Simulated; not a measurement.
# ZrOs2, HSE06: a self-consistent calculation at fixed positions

Program: an electronic-structure code (development build), plane waves with its own PAW datasets. The cell is a crystal's, with a point defect. It was generated, and needn't be a real material.

## Input

Lengths are in Å, energies in eV and positions fractional. Keys for the starting density, mixing and convergence are left out.

```yaml
crystal:
  lattice:
    - [6.431317, -0.085037, -0.145695]
    - [-0.042518, 3.376008, -0.04648]
    - [-0.072847, -0.04648, 3.227847]
  atoms:
    - { symbol: Zr, position: [0.244215, 0.510608, 0.47293] }
    - { symbol: Os, position: [0.009093, 0.020201, 0.988046] }
    - { symbol: Os, position: [0.501908, 0.010621, 0.020075] }
kpoints:
  mp_grid: { grid: [2, 4, 4], shift: [0, 0, 0] }
magnetization:
  spin_polarized: false
scf:
  occupations: { method: fermi_dirac }
hamiltonian:
  pseudopotentials: { kind: paw }
  xc: hse06
basis:
  ecutwfc: 420
```

## Result

The hybrid ran on the mesh above. Its free energy and density were then corrected to a 3×5×6 mesh, by adding the change that a PBE run showed between the two meshes.

- Free energy: -26953.4466 eV per cell, -8984.4822 eV per atom (its zero depends on the PAW datasets)
- Valence electrons: 44
- k-points at the start of the run: 20
- Spin: not polarised

Electrons near each atom are the smooth valence density's integral over a sphere (radii in Å: Zr 1.40, Os 1.40). The spheres may overlap, only waves up to 11 Å⁻¹ are summed, and the values aren't ionic charges.

| Atom | Electrons |
|---|---|
| Zr 1 | 10.18 |
| Os 2 | 14.60 |
| Os 3 | 14.49 |

Long-wave Fourier components of the smooth valence density, as its integral over the cell times exp(-iG·r), in electrons:

| h k l | d, Å | Re | Im |
|---|---|---|---|
| 1 0 0 | 6.425 | 0.35 | -10.7 |
| 0 1 0 | 3.374 | 13.4 | -1.51 |
| 0 0 1 | 3.224 | 12.9 | -1.60 |
| 2 0 0 | 3.212 | 12.9 | -1.81 |
| 1 -1 0 | 3.021 | -0.59 | 5.84 |
| 1 1 0 | 2.955 | 0.04 | 4.60 |
| 1 0 -1 | 2.936 | 0.79 | 3.33 |
| 1 0 1 | 2.830 | -1.06 | 6.42 |
| 0 1 -1 | 2.366 | 17.4 | -1.94 |
| 2 -1 0 | 2.358 | 17.7 | 0.96 |
| 2 0 -1 | 2.330 | 17.1 | -0.97 |
| 0 1 1 | 2.298 | 16.7 | -1.15 |
| 2 1 0 | 2.296 | 16.7 | -2.11 |
| 1 1 -1 | 2.231 | -0.97 | -5.65 |

This state isn't known to be the ground state.
